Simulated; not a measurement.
# TlCs2F6Bi, r2SCAN: a self-consistent calculation at fixed positions

Program: an electronic-structure code (development build), plane waves with its own PAW datasets. The cell is disordered. It was generated, and needn't be a real material.

## Input

Lengths are in Å, energies in eV and positions fractional. Keys for the starting density, mixing and convergence are left out.

```yaml
crystal:
  lattice:
    - [6.888472, 0.540103, 0.315577]
    - [-0.453838, 5.737315, -0.163767]
    - [-0.118718, 0.393304, 6.038181]
  atoms:
    - { symbol: Tl, position: [0.192512, 0.926894, 0.299493] }
    - { symbol: Cs, position: [0.835289, 0.215323, 0.970476] }
    - { symbol: Cs, position: [0.386698, 0.690095, 0.803002] }
    - { symbol: F, position: [0.847814, 0.806253, 0.317638] }
    - { symbol: F, position: [0.827683, 0.720991, 0.821438] }
    - { symbol: F, position: [0.982437, 0.733282, 0.57158] }
    - { symbol: F, position: [0.278654, 0.185026, 0.934548] }
    - { symbol: F, position: [0.883353, 0.439686, 0.421352] }
    - { symbol: F, position: [0.933827, 0.128969, 0.484456] }
    - { symbol: Bi, position: [0.520659, 0.207146, 0.462435] }
kpoints:
  mp_grid: { grid: [3, 3, 3], shift: [0.0, 0.5, 0.5] }
magnetization:
  spin_polarized: false
scf:
  occupations: { method: fermi_dirac, width: 0.0496 }
  lower_state_search: "off"
hamiltonian:
  pseudopotentials: { kind: paw }
  xc: r2scan
basis:
  ecutwfc: 500
```

## Result

- Free energy: -40092.1551 eV per cell, -4009.2155 eV per atom (its zero depends on the PAW datasets)
- Energy extrapolated to zero smearing: -40092.1049 eV per cell
- Valence electrons: 88
- k-points at the start of the run: 14
- Spin: not polarised

Electrons near each atom are the smooth valence density's integral over a sphere (radii in Å: Tl 1.40, Cs 1.40, F 0.96, Bi 1.40). The spheres may overlap, only waves up to 11 Å⁻¹ are summed, and the values aren't ionic charges.

| Atom | Electrons |
|---|---|
| Tl 1 | 11.14 |
| Cs 2 | 6.69 |
| Cs 3 | 6.69 |
| F 4 | 6.58 |
| F 5 | 6.59 |
| F 6 | 6.56 |
| F 7 | 6.65 |
| F 8 | 6.52 |
| F 9 | 6.59 |
| Bi 10 | 12.59 |

Long-wave Fourier components of the smooth valence density, as its integral over the cell times exp(-iG·r), in electrons:

| h k l | d, Å | Re | Im |
|---|---|---|---|
| 1 0 0 | 6.913 | 13.3 | 5.59 |
| 0 0 1 | 6.045 | -18.8 | -3.93 |
| 0 1 0 | 5.753 | 13.2 | -1.33 |
| 1 0 1 | 4.623 | -7.53 | -12.7 |
| 1 0 -1 | 4.482 | -4.53 | -2.69 |
| 1 -1 0 | 4.429 | 2.16 | -22.3 |
| 1 1 0 | 4.415 | 0.38 | 3.85 |
| 0 1 1 | 4.249 | -6.51 | -8.75 |
| 0 1 -1 | 4.091 | 1.61 | 10.6 |
| 1 1 1 | 3.652 | -7.09 | -15.3 |
| 1 -1 -1 | 3.589 | 16.1 | 8.95 |
| 1 -1 1 | 3.557 | -0.74 | 15.1 |
| 1 1 -1 | 3.485 | -1.21 | -4.05 |
| 2 0 0 | 3.457 | 0.81 | 23.7 |

This state isn't known to be the ground state.
